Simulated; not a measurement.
# Ag3BH3, a composed functional: a self-consistent calculation at fixed positions

Program: an electronic-structure code (development build), plane waves with its own PAW datasets. The cell is a known structure type with other elements put in, at an estimated volume. It was generated, and needn't be a real material.

## Input

Lengths are in Å, energies in eV and positions fractional. Keys for the starting density, mixing and convergence are left out.

```yaml
crystal:
  lattice:
    - [4.922702, 2.842123, 1.12385]
    - [-4.922702, 2.842123, 1.12385]
    - [0.0, -5.684247, 1.12385]
  atoms:
    - { symbol: Ag, position: [0.5005, 0.4995, 0.0] }
    - { symbol: Ag, position: [0.0, 0.5005, 0.4995] }
    - { symbol: Ag, position: [0.4995, 0.0, 0.5005] }
    - { symbol: B, position: [0.0, 0.0, 0.0] }
    - { symbol: H, position: [0.862, 0.138, 0.0] }
    - { symbol: H, position: [0.0, 0.862, 0.138] }
    - { symbol: H, position: [0.138, 0.0, 0.862] }
kpoints:
  mp_grid: { grid: [6, 6, 6], shift: [0.0, 0.0, 0.0] }
magnetization:
  spin_polarized: false
scf:
  occupations: { method: fermi_dirac }
  lower_state_search: "off"
hamiltonian:
  pseudopotentials: { kind: paw }
  xc: { exchange: { slater: 0.83, rpbe: 0.17 }, correlation: pbesol }
basis:
  ecutwfc: 420
```

## Result

- Free energy: -22529.5650 eV per cell, -3218.5093 eV per atom (its zero depends on the PAW datasets)
- Energy extrapolated to zero smearing: -22529.5316 eV per cell
- Valence electrons: 63
- k-points at the start of the run: 32
- Spin: not polarised

Electrons near each atom are the smooth valence density's integral over a sphere (radii in Å: Ag 1.40, B 1.15, H 0.66). The spheres may overlap, only waves up to 11 Å⁻¹ are summed, and the values aren't ionic charges.

| Atom | Electrons |
|---|---|
| Ag 1 | 17.85 |
| Ag 2 | 17.85 |
| Ag 3 | 17.85 |
| B 4 | 2.64 |
| H 5 | 0.65 |
| H 6 | 0.65 |
| H 7 | 0.65 |

Long-wave Fourier components of the smooth valence density, as its integral over the cell times exp(-iG·r), in electrons:

| h k l | d, Å | Re | Im |
|---|---|---|---|
| 0 1 -1 | 4.923 | -13.0 | -0.60 |
| 1 0 -1 | 4.923 | -13.0 | 0.60 |
| 1 -1 0 | 4.923 | -13.0 | -0.60 |
| 0 0 1 | 3.135 | -10.1 | 0.00 |
| 0 1 0 | 3.135 | -10.1 | 0.00 |
| 1 0 0 | 3.135 | -10.1 | 0.00 |
| 1 1 -2 | 2.842 | -11.3 | 0.00 |
| 1 -2 1 | 2.842 | -11.3 | 0.00 |
| 2 -1 -1 | 2.842 | -11.3 | 0.00 |
| 1 -1 -1 | 2.644 | 35.6 | 0.00 |
| 1 -1 1 | 2.644 | 35.6 | 0.00 |
| 1 1 -1 | 2.644 | 35.6 | 0.00 |
| 0 2 -2 | 2.461 | 32.0 | -1.17 |
| 2 0 -2 | 2.461 | 32.0 | 1.17 |

This state isn't known to be the ground state.
